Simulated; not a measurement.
# Ga2Ru, PBE: a self-consistent calculation at fixed positions

Program: an electronic-structure code (development build), plane waves with its own PAW datasets. The cell is a slab in vacuum. It was generated, and needn't be a real material.

## Input

Lengths are in Å, energies in eV and positions fractional. Keys for the starting density, mixing and convergence are left out.

```yaml
crystal:
  lattice:
    - [4.451498, 0.0, 0.0]
    - [-0.048292, -4.576622, 0.0]
    - [0.0, 0.0, 18.4926799]
  atoms:
    - { symbol: Ga, position: [0.530047, 0.075265, 0.54035867] }
    - { symbol: Ga, position: [0.802028, 0.568248, 0.49467433] }
    - { symbol: Ru, position: [0.020577, 0.077604, 0.45964133], spin: 2.0 }
kpoints:
  mp_grid: { grid: [4, 4, 1], shift: [0.0, 0.5, 0.0] }
magnetization:
  spin_polarized: true
scf:
  occupations: { method: fermi_dirac }
hamiltonian:
  pseudopotentials: { kind: paw }
  xc: pbe
efield:
  axis: 3
  dipole_correction: true
  amplitude: -0.069
basis:
  ecutwfc: 420
```

## Result

- Free energy: -13441.1298 eV per cell, -4480.3766 eV per atom (its zero depends on the PAW datasets)
- Energy extrapolated to zero smearing: -13441.0721 eV per cell
- Valence electrons: 42
- k-points at the start of the run: 8
- Spin: collinear
- Total spin moment of the cell: about 1.4 μB

Electrons near each atom are the smooth valence density's integral over a sphere (radii in Å: Ga 1.40, Ru 1.40). The spheres may overlap, only waves up to 11 Å⁻¹ are summed, and the values aren't ionic charges. The spin moments are the program's own, from other spheres that don't overlap.

| Atom | Electrons | Spin moment, μB |
|---|---|---|
| Ga 1 | 11.79 | 0.00 |
| Ga 2 | 11.85 | 0.00 |
| Ru 3 | 14.86 | 1.04 |

Long-wave Fourier components of the smooth valence density, as the integral over the cell of the density times exp(-iG·r), in electrons:

| h k l | d, Å | Re | Im |
|---|---|---|---|
| 0 0 1 | 18.493 | -40.5 | -1.15 |
| 0 0 2 | 9.246 | 36.4 | 2.12 |
| 0 0 3 | 6.164 | -30.3 | -2.76 |
| 0 0 4 | 4.623 | 23.4 | 3.03 |
| 0 1 0 | 4.577 | 11.0 | -6.40 |
| 1 0 0 | 4.451 | 5.41 | 10.5 |
| 0 1 1 | 4.443 | -10.3 | 5.98 |
| 0 1 -1 | 4.443 | -10.2 | 5.99 |
| 1 0 1 | 4.328 | -5.76 | -16.2 |
| 1 0 -1 | 4.328 | -4.76 | -4.71 |
| 0 1 2 | 4.102 | 8.16 | -4.87 |
| 0 1 -2 | 4.102 | 7.95 | -4.76 |
| 1 0 2 | 4.011 | 5.75 | 20.9 |
| 1 0 -2 | 4.011 | 3.92 | -0.62 |

This state isn't known to be the ground state.
